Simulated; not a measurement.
# AuNd3N, a composed functional: a self-consistent calculation at fixed positions

Program: an electronic-structure code (development build), plane waves with its own PAW datasets. The cell is a known structure type with other elements put in, then strained and with its atoms displaced. It was generated, and needn't be a real material.

## Input

Lengths are in Å, energies in eV and positions fractional. Keys for the starting density, mixing and convergence are left out.

```yaml
crystal:
  lattice:
    - [4.845094, -0.10661, 0.004608]
    - [-0.10661, 4.784083, 0.105333]
    - [0.004608, 0.105333, 4.897983]
  atoms:
    - { symbol: Au, position: [0.968714, 0.981992, 0.9867] }
    - { symbol: Nd, position: [0.444757, 0.493494, 0.997808] }
    - { symbol: Nd, position: [0.029919, 0.484565, 0.516684] }
    - { symbol: Nd, position: [0.521706, 0.960438, 0.538155] }
    - { symbol: "N", position: [0.544639, 0.506735, 0.451509] }
kpoints:
  mp_grid: { grid: [4, 4, 4], shift: [0.0, 0.0, 0.0] }
magnetization:
  spin_polarized: false
scf:
  occupations: { method: fermi_dirac }
  lower_state_search: standard
hamiltonian:
  pseudopotentials: { kind: paw }
  xc: { exchange: r2scan, correlation: pbe }
basis:
  ecutwfc: 500
```

## Result

- Free energy: -35575.0970 eV per cell, -7115.0194 eV per atom (its zero depends on the PAW datasets)
- Energy extrapolated to zero smearing: -35574.6922 eV per cell
- Valence electrons: 66
- k-points at the start of the run: 36
- Spin: not polarised

Electrons near each atom are the smooth valence density's integral over a sphere (radii in Å: Au 1.40, Nd 1.40, N 1.02). The spheres may overlap, only waves up to 11 Å⁻¹ are summed, and the values aren't ionic charges.

| Atom | Electrons |
|---|---|
| Au 1 | 17.83 |
| Nd 2 | 11.68 |
| Nd 3 | 11.65 |
| Nd 4 | 11.69 |
| N 5 | 4.96 |

Long-wave Fourier components of the smooth valence density, as its integral over the cell times exp(-iG·r), in electrons:

| h k l | d, Å | Re | Im |
|---|---|---|---|
| 0 0 1 | 4.894 | 1.71 | 3.62 |
| 1 0 0 | 4.841 | 1.62 | 0.34 |
| 0 1 0 | 4.777 | 0.91 | 3.08 |
| 0 1 1 | 3.496 | 8.99 | 3.01 |
| 1 -1 0 | 3.478 | 9.75 | 7.63 |
| 1 0 1 | 3.448 | 9.14 | 0.46 |
| 1 0 -1 | 3.436 | 9.03 | -1.72 |
| 0 1 -1 | 3.347 | 9.78 | -3.12 |
| 1 1 0 | 3.328 | 7.98 | 5.31 |
| 1 -1 -1 | 2.876 | 26.4 | 1.50 |
| 1 -1 1 | 2.797 | 23.4 | -2.28 |
| 1 1 1 | 2.795 | 23.9 | 4.67 |
| 1 1 -1 | 2.711 | 24.0 | 8.34 |
| 0 0 2 | 2.447 | 25.4 | 0.11 |

This state isn't known to be the ground state.
